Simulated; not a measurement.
# MgTe, a composed functional: a self-consistent calculation at fixed positions

Program: an electronic-structure code (development build), plane waves with its own PAW datasets. The cell is a known structure type with other elements put in, at an estimated volume. It was generated, and needn't be a real material.

## Input

Lengths are in Å, energies in eV and positions fractional. Keys for the starting density, mixing and convergence are left out.

```yaml
crystal:
  lattice:
    - [0.0, 2.835032, 2.835032]
    - [2.835032, 0.0, 2.835032]
    - [2.835032, 2.835032, 0.0]
  atoms:
    - { symbol: Mg, position: [0.0, 0.0, 0.0] }
    - { symbol: Te, position: [0.5, 0.5, 0.5] }
kpoints:
  mp_grid: { grid: [6, 6, 6], shift: [0.0, 0.0, 0.0] }
magnetization:
  spin_polarized: false
scf:
  occupations: { method: fermi_dirac }
  lower_state_search: "off"
hamiltonian:
  pseudopotentials: { kind: paw }
  xc: { exchange: r2scan, correlation: pbe }
basis:
  ecutwfc: 500
```

## Result

- Free energy: -8922.8163 eV per cell, -4461.4081 eV per atom (its zero depends on the PAW datasets)
- Energy extrapolated to zero smearing: -8922.8163 eV per cell
- Valence electrons: 26
- k-points at the start of the run: 16
- Spin: not polarised

Electrons near each atom are the smooth valence density's integral over a sphere (radii in Å: Mg 1.40, Te 1.40). The spheres may overlap, only waves up to 11 Å⁻¹ are summed, and the values aren't ionic charges.

| Atom | Electrons |
|---|---|
| Mg 1 | 8.90 |
| Te 2 | 14.40 |

Long-wave Fourier components of the smooth valence density, as its integral over the cell times exp(-iG·r), in electrons:

| h k l | d, Å | Re | Im |
|---|---|---|---|
| 0 0 1 | 3.274 | -2.88 | 0.00 |
| 0 1 0 | 3.274 | -2.88 | 0.00 |
| 1 0 0 | 3.274 | -2.88 | 0.00 |
| 1 1 1 | 3.274 | -2.88 | 0.00 |
| 0 1 1 | 2.835 | 15.8 | 0.00 |
| 1 0 1 | 2.835 | 15.8 | 0.00 |
| 1 1 0 | 2.835 | 15.8 | 0.00 |
| 0 1 -1 | 2.005 | 11.7 | 0.00 |
| 1 0 -1 | 2.005 | 11.7 | 0.00 |
| 1 1 2 | 2.005 | 11.7 | 0.00 |
| 1 2 1 | 2.005 | 11.7 | 0.00 |
| 1 -1 0 | 2.005 | 11.7 | 0.00 |
| 2 1 1 | 2.005 | 11.7 | 0.00 |
| 0 1 2 | 1.710 | 0.48 | 0.00 |

This state isn't known to be the ground state.
